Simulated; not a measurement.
# S4Be2Gd2, PBE: a self-consistent calculation at fixed positions

Program: an electronic-structure code (development build), plane waves with its own PAW datasets. The cell is a known structure type with other elements put in, at an estimated volume. It was generated, and needn't be a real material.

## Input

Lengths are in Å, energies in eV and positions fractional. Keys for the starting density, mixing and convergence are left out.

```yaml
crystal:
  lattice:
    - [0.0, 6.56791839, 0.0]
    - [3.79199403, 0.0, 0.0]
    - [0.0, -2.18930613, 6.41144453]
  atoms:
    - { symbol: S, position: [0.258, 0.0, 0.774], spin: 0.0 }
    - { symbol: S, position: [0.758, 0.5, 0.774], spin: 0.0 }
    - { symbol: S, position: [0.242, 0.5, 0.226], spin: 0.0 }
    - { symbol: S, position: [0.742, 0.0, 0.226], spin: 0.0 }
    - { symbol: Be, position: [0.0, 0.0, 0.0], spin: 0.0 }
    - { symbol: Be, position: [0.5, 0.5, 0.0], spin: 0.0 }
    - { symbol: Gd, position: [0.0, 0.5, 0.5], spin: 7.0 }
    - { symbol: Gd, position: [0.5, 0.0, 0.5], spin: 7.0 }
kpoints:
  mp_grid: { grid: [3, 5, 3], shift: [0.5, 0.5, 0.5] }
magnetization:
  spin_polarized: true
scf:
  occupations: { method: fermi_dirac }
hamiltonian:
  pseudopotentials: { kind: paw }
  xc: pbe
basis:
  ecutwfc: 420
```

## Result

- Free energy: -22465.8881 eV per cell, -2808.2360 eV per atom (its zero depends on the PAW datasets)
- Energy extrapolated to zero smearing: -22465.7623 eV per cell
- Valence electrons: 64
- k-points at the start of the run: 15
- Spin: collinear
- Total spin moment of the cell: about 14.7 μB

Electrons near each atom are the smooth valence density's integral over a sphere (radii in Å: S 1.32, Be 1.31, Gd 1.40). The spheres may overlap, only waves up to 11 Å⁻¹ are summed, and the values aren't ionic charges. The spin moments are the program's own, from other spheres that don't overlap.

| Atom | Electrons | Spin moment, μB |
|---|---|---|
| S 1 | 5.34 | -0.01 |
| S 2 | 5.34 | -0.01 |
| S 3 | 5.34 | -0.01 |
| S 4 | 5.34 | -0.01 |
| Be 5 | 1.17 | 0.07 |
| Be 6 | 1.17 | 0.07 |
| Gd 7 | 15.80 | 6.91 |
| Gd 8 | 15.80 | 6.91 |

Long-wave Fourier components of the smooth valence density, as its integral over the cell times exp(-iG·r), in electrons:

| h k l | d, Å | Re | Im |
|---|---|---|---|
| 0 0 1 | 6.411 | -25.2 | 0.00 |
| 1 1 0 | 3.237 | -21.8 | 0.00 |
| 1 -1 0 | 3.237 | -21.8 | 0.00 |
| 2 0 -1 | 3.237 | -21.8 | 0.00 |
| 0 0 2 | 3.206 | 11.8 | 0.00 |
| 1 1 -1 | 3.108 | 11.1 | 0.00 |
| 1 -1 -1 | 3.108 | 11.1 | 0.00 |
| 2 0 0 | 3.108 | 11.1 | 0.00 |
| 1 1 1 | 2.712 | 28.0 | 0.00 |
| 1 -1 1 | 2.712 | 28.0 | 0.00 |
| 2 0 -2 | 2.712 | 28.0 | 0.00 |
| 1 1 -2 | 2.498 | -18.9 | 0.00 |
| 1 -1 -2 | 2.498 | -18.9 | 0.00 |
| 2 0 1 | 2.498 | -18.9 | 0.00 |

This state isn't known to be the ground state.
